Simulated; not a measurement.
# Ca2Ga2Cu2, LDA with spin-orbit coupling: a self-consistent calculation at fixed positions

Program: an electronic-structure code (development build), plane waves with its own PAW datasets. The cell is a known structure type with other elements put in, then strained and with its atoms displaced. It was generated, and needn't be a real material.

## Input

Lengths are in Å, energies in eV and positions fractional. Keys for the starting density, mixing and convergence are left out.

```yaml
crystal:
  lattice:
    - [4.157395, 0.092794, -0.046936]
    - [-1.998335, 3.754326, 0.03158]
    - [-0.085899, 0.017143, 8.049381]
  atoms:
    - { symbol: Ca, position: [0.993351, 0.977263, 0.00371] }
    - { symbol: Ca, position: [0.997156, 0.998484, 0.495146] }
    - { symbol: Ga, position: [0.332088, 0.675209, 0.7697] }
    - { symbol: Ga, position: [0.695235, 0.341913, 0.247466] }
    - { symbol: Cu, position: [0.327369, 0.660826, 0.253246], spin: 1, spin_axis: [-0.01067, 0.00213, 0.99994] }
    - { symbol: Cu, position: [0.635181, 0.339468, 0.753633], spin: 1, spin_axis: [-0.01067, 0.00213, 0.99994] }
kpoints:
  mp_grid: { grid: [5, 5, 3], shift: [0.0, 0.5, 0.0] }
magnetization:
  noncollinear: true
  spin_orbit: true
scf:
  occupations: { method: fermi_dirac }
hamiltonian:
  pseudopotentials: { kind: paw_fr }
  xc: lda
basis:
  ecutwfc: 420
```

## Result

- Free energy: -24073.2042 eV per cell, -4012.2007 eV per atom (its zero depends on the PAW datasets)
- Energy extrapolated to zero smearing: -24073.1469 eV per cell
- Valence electrons: 84
- k-points at the start of the run: 75
- Spin: spinor wavefunctions, with every site's spin moment under 0.01 μB

Electrons near each atom are the smooth valence density's integral over a sphere (radii in Å: Ca 1.40, Ga 1.40, Cu 1.40). The spheres may overlap, only waves up to 11 Å⁻¹ are summed, and the values aren't ionic charges.

| Atom | Electrons |
|---|---|
| Ca 1 | 8.49 |
| Ca 2 | 8.44 |
| Ga 3 | 12.12 |
| Ga 4 | 12.12 |
| Cu 5 | 18.57 |
| Cu 6 | 18.56 |

Long-wave Fourier components of the smooth valence density, as its integral over the cell times exp(-iG·r), in electrons:

| h k l | d, Å | Re | Im |
|---|---|---|---|
| 0 0 1 | 8.048 | 1.77 | -0.58 |
| 0 0 2 | 4.024 | -39.3 | 3.75 |
| 0 1 0 | 3.798 | -13.9 | 1.58 |
| 1 0 0 | 3.713 | -13.1 | -1.01 |
| 1 -1 0 | 3.579 | -11.0 | -1.70 |
| 0 1 1 | 3.441 | 8.63 | 1.80 |
| 0 1 -1 | 3.428 | -10.0 | 0.62 |
| 1 0 -1 | 3.394 | 6.86 | 4.58 |
| 1 0 1 | 3.350 | -8.29 | -4.97 |
| 1 -1 -1 | 3.297 | -12.9 | -3.93 |
| 1 -1 1 | 3.245 | 11.4 | 3.13 |
| 0 1 2 | 2.769 | 31.7 | -0.84 |
| 0 1 -2 | 2.755 | 35.7 | 1.90 |
| 1 0 -2 | 2.753 | 30.9 | 2.90 |

This state isn't known to be the ground state.
